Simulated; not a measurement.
# VCa11O12, PBE: a self-consistent calculation at fixed positions

Program: an electronic-structure code (development build), plane waves with its own PAW datasets. The cell is a crystal's, with a point defect. It was generated, and needn't be a real material.

## Input

Lengths are in Å, energies in eV and positions fractional. Keys for the starting density, mixing and convergence are left out.

```yaml
crystal:
  lattice:
    - [0.0, 4.7751336, 4.7751336]
    - [4.7751336, 0.0, 4.7751336]
    - [7.1627004, 7.1627004, 0.0]
  atoms:
    - { symbol: V, position: [0.0, 0.0, 0.0], spin: 3.0 }
    - { symbol: Ca, position: [0.0, 0.0, 0.333333333] }
    - { symbol: Ca, position: [0.0, 0.0, 0.666666667] }
    - { symbol: Ca, position: [0.0, 0.5, 0.0] }
    - { symbol: Ca, position: [0.0, 0.5, 0.333333333] }
    - { symbol: Ca, position: [0.0, 0.5, 0.666666667] }
    - { symbol: Ca, position: [0.5, 0.0, 0.0] }
    - { symbol: Ca, position: [0.5, 0.0, 0.333333333] }
    - { symbol: Ca, position: [0.5, 0.0, 0.666666667] }
    - { symbol: Ca, position: [0.5, 0.5, 0.0] }
    - { symbol: Ca, position: [0.5, 0.5, 0.333333333] }
    - { symbol: Ca, position: [0.5, 0.5, 0.666666667] }
    - { symbol: O, position: [0.25, 0.25, 0.166666667] }
    - { symbol: O, position: [0.25, 0.25, 0.5] }
    - { symbol: O, position: [0.251767072, 0.251767072, 0.832155286] }
    - { symbol: O, position: [0.251767072, 0.748232928, 0.167844714] }
    - { symbol: O, position: [0.25, 0.75, 0.5] }
    - { symbol: O, position: [0.251767072, 0.748232928, 0.832155286] }
    - { symbol: O, position: [0.748232928, 0.251767072, 0.167844714] }
    - { symbol: O, position: [0.75, 0.25, 0.5] }
    - { symbol: O, position: [0.748232928, 0.251767072, 0.832155286] }
    - { symbol: O, position: [0.748232928, 0.748232928, 0.167844714] }
    - { symbol: O, position: [0.75, 0.75, 0.5] }
    - { symbol: O, position: [0.75, 0.75, 0.833333333] }
kpoints:
  mp_grid: { grid: [3, 3, 2], shift: [0.0, 0.0, 0.0] }
magnetization:
  spin_polarized: true
scf:
  occupations: { method: fermi_dirac, width: 0.0102 }
hamiltonian:
  pseudopotentials: { kind: paw }
  xc: pbe
basis:
  ecutwfc: 420
```

## Result

- Free energy: -29744.8734 eV per cell, -1239.3697 eV per atom (its zero depends on the PAW datasets)
- Energy extrapolated to zero smearing: -29744.8734 eV per cell
- Valence electrons: 195
- k-points at the start of the run: 8
- Spin: collinear
- Total spin moment of the cell: about 3.0 μB

Electrons near each atom are the smooth valence density's integral over a sphere (radii in Å: V 1.40, Ca 1.40, O 0.95). The spheres may overlap, only waves up to 11 Å⁻¹ are summed, and the values aren't ionic charges. The spin moments are the program's own, from other spheres that don't overlap.

| Atom | Electrons | Spin moment, μB |
|---|---|---|
| V 1 | 11.72 | 2.33 |
| Ca 2 | 8.69 | 0.00 |
| Ca 3 | 8.69 | 0.00 |
| Ca 4 | 8.69 | 0.01 |
| Ca 5 | 8.69 | 0.00 |
| Ca 6 | 8.69 | 0.00 |
| Ca 7 | 8.69 | 0.01 |
| Ca 8 | 8.69 | 0.00 |
| Ca 9 | 8.69 | 0.00 |
| Ca 10 | 8.69 | 0.01 |
| Ca 11 | 8.70 | 0.00 |
| Ca 12 | 8.70 | 0.00 |
| O 13 | 5.68 | 0.00 |
| O 14 | 5.68 | 0.00 |
| O 15 | 5.65 | 0.00 |
| O 16 | 5.65 | 0.00 |
| O 17 | 5.68 | 0.00 |
| O 18 | 5.65 | 0.00 |
| O 19 | 5.65 | 0.00 |
| O 20 | 5.68 | 0.00 |
| O 21 | 5.65 | 0.00 |
| O 22 | 5.65 | 0.00 |
| O 23 | 5.68 | 0.00 |
| O 24 | 5.68 | 0.00 |

Long-wave Fourier components of the smooth valence density, as its integral over the cell times exp(-iG·r), in electrons:

| h k l | d, Å | Re | Im |
|---|---|---|---|
| 0 0 1 | 8.271 | 2.78 | 0.00 |
| 1 1 1 | 5.848 | 2.70 | 0.00 |
| 0 1 0 | 5.514 | 2.63 | 0.00 |
| 1 0 0 | 5.514 | 2.63 | 0.00 |
| 0 1 1 | 5.514 | 2.81 | 0.00 |
| 1 0 1 | 5.514 | 2.81 | 0.00 |
| 1 1 0 | 4.775 | 2.89 | 0.00 |
| 1 1 2 | 4.775 | 2.62 | 0.00 |
| 0 0 2 | 4.135 | 2.55 | 0.00 |
| 0 1 2 | 4.012 | 2.91 | 0.00 |
| 1 0 2 | 4.012 | 2.91 | 0.00 |
| 0 1 -1 | 4.012 | 2.70 | 0.00 |
| 1 0 -1 | 4.012 | 2.70 | 0.00 |
| 1 1 3 | 3.377 | 2.79 | 0.00 |

This state isn't known to be the ground state.
